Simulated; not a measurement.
# PdCoO2, PBE +U: a self-consistent calculation at fixed positions

Program: an electronic-structure code (development build), plane waves with its own PAW datasets. The cell is strained, with displaced atoms. It was generated, and needn't be a real material.

## Input

Lengths are in Å, energies in eV and positions fractional. Keys for the starting density, mixing and convergence are left out.

```yaml
crystal:
  lattice:
    - [1.46925, 2.422478, -0.048666]
    - [-1.390585, 2.377061, 0.011178]
    - [-0.151589, -1.645188, 6.025909]
  atoms:
    - { symbol: Pd, position: [0.006505, 0.079173, 0.008821] }
    - { symbol: Co, position: [0.474757, 0.500813, 0.488366] }
    - { symbol: O, position: [0.07358, 0.113985, 0.328034] }
    - { symbol: O, position: [0.915289, 0.921034, 0.67808] }
kpoints:
  mp_grid: { grid: [7, 7, 3], shift: [0.0, 0.5, 0.0] }
magnetization:
  spin_polarized: true
scf:
  occupations: { method: fermi_dirac }
hamiltonian:
  pseudopotentials: { kind: paw }
  xc: pbe
  hubbard:
    projectors: all-electron-ortho-atomic
    sites:
      - { species: Co, l: d, u_eff: 5.51 }
      - { species: Pd, l: d, u_eff: 1.99 }
basis:
  ecutwfc: 420
```

## Result

- Free energy: -13228.3200 eV per cell, -3307.0800 eV per atom (its zero depends on the PAW datasets)
- Energy extrapolated to zero smearing: -13228.3135 eV per cell
- Valence electrons: 47
- k-points at the start of the run: 74
- Spin: collinear, with every site's spin moment under 0.01 μB

Electrons near each atom are the smooth valence density's integral over a sphere (radii in Å: Pd 1.40, Co 1.39, O 0.95). The spheres may overlap, only waves up to 11 Å⁻¹ are summed, and the values aren't ionic charges.

| Atom | Electrons |
|---|---|
| Pd 1 | 17.53 |
| Co 2 | 17.71 |
| O 3 | 5.79 |
| O 4 | 5.69 |

Long-wave Fourier components of the smooth valence density, as its integral over the cell times exp(-iG·r), in electrons:

| h k l | d, Å | Re | Im |
|---|---|---|---|
| 0 0 1 | 6.009 | -4.56 | -1.89 |
| 0 0 2 | 3.005 | 18.8 | 0.70 |
| 1 0 0 | 2.452 | 5.18 | -1.93 |
| 1 0 -1 | 2.427 | 20.7 | 1.10 |
| 0 1 0 | 2.408 | 3.27 | -5.08 |
| 1 1 -1 | 2.382 | 1.64 | -5.40 |
| 0 1 -1 | 2.322 | 19.7 | -4.74 |
| 1 1 0 | 2.310 | 21.4 | -3.19 |
| 0 1 1 | 2.158 | 11.4 | -2.86 |
| 1 0 1 | 2.140 | 12.5 | 1.45 |
| 1 1 -2 | 2.130 | 11.0 | -3.04 |
| 1 0 -2 | 2.092 | -7.71 | 0.02 |
| 0 0 3 | 2.003 | 4.10 | -3.72 |
| 0 1 -2 | 1.984 | -8.14 | -0.93 |

This state isn't known to be the ground state.
